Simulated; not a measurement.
# GeAs, r2SCAN with spin-orbit coupling: a self-consistent calculation at fixed positions

Program: an electronic-structure code (development build), plane waves with its own PAW datasets. The cell is a known structure type with other elements put in, at an estimated volume. It was generated, and needn't be a real material.

## Input

Lengths are in Å, energies in eV and positions fractional. Keys for the starting density, mixing and convergence are left out.

```yaml
crystal:
  lattice:
    - [0.0, 2.722732, 2.722732]
    - [2.722732, 0.0, 2.722732]
    - [2.722732, 2.722732, 0.0]
  atoms:
    - { symbol: Ge, position: [0.0, 0.0, 0.0] }
    - { symbol: As, position: [0.5, 0.5, 0.5] }
kpoints:
  mp_grid: { grid: [6, 6, 6], shift: [0.0, 0.0, 0.0] }
magnetization:
  noncollinear: true
  spin_orbit: true
scf:
  occupations: { method: fermi_dirac }
hamiltonian:
  pseudopotentials: { kind: paw_fr }
  xc: r2scan
basis:
  ecutwfc: 500
```

## Result

- Free energy: -9161.4438 eV per cell, -4580.7219 eV per atom (its zero depends on the PAW datasets)
- Energy extrapolated to zero smearing: -9161.4309 eV per cell
- Valence electrons: 29
- k-points at the start of the run: 16
- Spin: spinor wavefunctions, with every site's spin moment under 0.01 μB

Electrons near each atom are the smooth valence density's integral over a sphere (radii in Å: Ge 1.40, As 1.40). The spheres may overlap, only waves up to 11 Å⁻¹ are summed, and the values aren't ionic charges.

| Atom | Electrons |
|---|---|
| Ge 1 | 12.76 |
| As 2 | 14.08 |

Long-wave Fourier components of the smooth valence density, as the integral over the cell of the density times exp(-iG·r), in electrons:

| h k l | d, Å | Re | Im |
|---|---|---|---|
| 0 0 1 | 3.144 | -0.48 | 0.00 |
| 0 1 0 | 3.144 | -0.48 | 0.00 |
| 1 0 0 | 3.144 | -0.48 | 0.00 |
| 1 1 1 | 3.144 | -0.48 | 0.00 |
| 0 1 1 | 2.723 | 18.5 | 0.00 |
| 1 0 1 | 2.723 | 18.5 | 0.00 |
| 1 1 0 | 2.723 | 18.5 | 0.00 |
| 0 1 -1 | 1.925 | 13.9 | 0.00 |
| 1 0 -1 | 1.925 | 13.9 | 0.00 |
| 1 1 2 | 1.925 | 13.9 | 0.00 |
| 1 -1 0 | 1.925 | 13.9 | 0.00 |
| 1 2 1 | 1.925 | 13.9 | 0.00 |
| 2 1 1 | 1.925 | 13.9 | 0.00 |
| 0 1 2 | 1.642 | 0.45 | 0.00 |

This state isn't known to be the ground state.
